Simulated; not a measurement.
# Mo2B3Er2, r2SCAN: a self-consistent calculation at fixed positions

Program: an electronic-structure code (development build), plane waves with its own PAW datasets. The cell is a known structure type with other elements put in, at an estimated volume. It was generated, and needn't be a real material.

## Input

Lengths are in Å, energies in eV and positions fractional. Keys for the starting density, mixing and convergence are left out.

```yaml
crystal:
  lattice:
    - [0.0, 3.33236575, 0.0]
    - [5.82066154, -1.66618237, 0.0]
    - [2.0604605, 0.0, -5.29025123]
  atoms:
    - { symbol: Mo, position: [0.1516, 0.3032, 0.6722] }
    - { symbol: Mo, position: [0.8484, 0.6968, 0.3278] }
    - { symbol: B, position: [0.0, 0.0, 0.0] }
    - { symbol: Er, position: [0.3896, 0.7792, 0.8278] }
    - { symbol: Er, position: [0.6104, 0.2208, 0.1722] }
    - { symbol: B, position: [0.7511, 0.5022, 0.7382] }
    - { symbol: B, position: [0.2489, 0.4978, 0.2618] }
kpoints:
  mp_grid: { grid: [6, 4, 4], shift: [0.0, 0.0, 0.0] }
magnetization:
  spin_polarized: false
scf:
  occupations: { method: fermi_dirac }
  lower_state_search: standard
hamiltonian:
  pseudopotentials: { kind: paw }
  xc: r2scan
basis:
  ecutwfc: 500
```

## Result

- Free energy: -34597.9152 eV per cell, -4942.5593 eV per atom (its zero depends on the PAW datasets)
- Energy extrapolated to zero smearing: -34597.5569 eV per cell
- Valence electrons: 81
- k-points at the start of the run: 52
- Spin: not polarised

Electrons near each atom are the smooth valence density's integral over a sphere (radii in Å: Mo 1.40, B 1.15, Er 1.40). The spheres may overlap, only waves up to 11 Å⁻¹ are summed, and the values aren't ionic charges.

| Atom | Electrons |
|---|---|
| Mo 1 | 13.03 |
| Mo 2 | 13.03 |
| B 3 | 3.20 |
| Er 4 | 20.20 |
| Er 5 | 20.20 |
| B 6 | 3.18 |
| B 7 | 3.18 |

Long-wave Fourier components of the smooth valence density, as its integral over the cell times exp(-iG·r), in electrons:

| h k l | d, Å | Re | Im |
|---|---|---|---|
| 0 1 0 | 5.424 | -3.15 | 0.00 |
| 0 0 1 | 5.290 | 9.18 | 0.00 |
| 0 1 1 | 4.744 | -4.40 | 0.00 |
| 0 1 -1 | 3.244 | 19.7 | 0.00 |
| 1 -1 0 | 3.185 | -11.9 | 0.00 |
| 1 0 0 | 3.185 | -11.9 | 0.00 |
| 0 2 1 | 2.873 | -22.8 | 0.00 |
| 1 0 1 | 2.867 | 10.9 | 0.00 |
| 1 -1 -1 | 2.867 | 10.9 | 0.00 |
| 0 1 2 | 2.814 | -30.0 | 0.00 |
| 0 2 0 | 2.712 | -32.3 | 0.00 |
| 0 0 2 | 2.645 | -23.5 | 0.00 |
| 1 0 -1 | 2.609 | -34.0 | 0.00 |
| 1 -1 1 | 2.609 | -34.0 | 0.00 |

This state isn't known to be the ground state.
